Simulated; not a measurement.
# Na4Mg2Sn2, r2SCAN: a self-consistent calculation at fixed positions

Program: an electronic-structure code (development build), plane waves with its own PAW datasets. The cell is disordered. It was generated, and needn't be a real material.

## Input

Lengths are in Å, energies in eV and positions fractional. Keys for the starting density, mixing and convergence are left out.

```yaml
crystal:
  lattice:
    - [6.341609, 0.519875, 0.206082]
    - [-0.211316, 5.899488, 0.176093]
    - [0.75827, -1.081296, 6.617401]
  atoms:
    - { symbol: Na, position: [0.024916, 0.955057, 0.856211] }
    - { symbol: Na, position: [0.505054, 0.822473, 0.450278] }
    - { symbol: Na, position: [0.665458, 0.56667, 0.828145] }
    - { symbol: Na, position: [0.208845, 0.415071, 0.667355] }
    - { symbol: Mg, position: [0.968388, 0.050938, 0.400701] }
    - { symbol: Mg, position: [0.495148, 0.086853, 0.892066] }
    - { symbol: Sn, position: [0.209787, 0.560013, 0.163486] }
    - { symbol: Sn, position: [0.580875, 0.296469, 0.298488] }
kpoints:
  mp_grid: { grid: [3, 3, 3], shift: [0.5, 0.0, 0.5] }
magnetization:
  spin_polarized: false
scf:
  occupations: { method: fermi_dirac }
  lower_state_search: "off"
hamiltonian:
  pseudopotentials: { kind: paw }
  xc: r2scan
basis:
  ecutwfc: 500
```

## Result

- Free energy: -21883.8030 eV per cell, -2735.4754 eV per atom (its zero depends on the PAW datasets)
- Energy extrapolated to zero smearing: -21883.7628 eV per cell
- Valence electrons: 84
- k-points at the start of the run: 14
- Spin: not polarised

Electrons near each atom are the smooth valence density's integral over a sphere (radii in Å: Na 1.40, Mg 1.40, Sn 1.40). The spheres may overlap, only waves up to 11 Å⁻¹ are summed, and the values aren't ionic charges.

| Atom | Electrons |
|---|---|
| Na 1 | 8.24 |
| Na 2 | 8.29 |
| Na 3 | 8.23 |
| Na 4 | 8.27 |
| Mg 5 | 8.70 |
| Mg 6 | 8.78 |
| Sn 7 | 12.10 |
| Sn 8 | 12.19 |

Long-wave Fourier components of the smooth valence density, as the integral over the cell of the density times exp(-iG·r), in electrons:

| h k l | d, Å | Re | Im |
|---|---|---|---|
| 0 0 1 | 6.622 | -0.58 | -3.66 |
| 1 0 0 | 6.298 | -10.0 | -6.25 |
| 0 1 0 | 5.839 | -1.56 | -5.80 |
| 1 0 1 | 4.916 | -0.86 | 0.50 |
| 0 1 -1 | 4.726 | 0.39 | -2.37 |
| 1 1 0 | 4.429 | 9.37 | 13.0 |
| 1 0 -1 | 4.278 | 1.42 | -5.76 |
| 1 -1 0 | 4.148 | 3.59 | 4.34 |
| 0 1 1 | 4.100 | -7.50 | 5.93 |
| 1 -1 1 | 3.866 | 0.28 | -1.00 |
| 1 1 -1 | 3.700 | -13.1 | 20.6 |
| 1 1 1 | 3.664 | 8.36 | -5.89 |
| 0 0 2 | 3.311 | -10.7 | 21.9 |
| 1 -1 -1 | 3.246 | -8.18 | -23.6 |

This state isn't known to be the ground state.
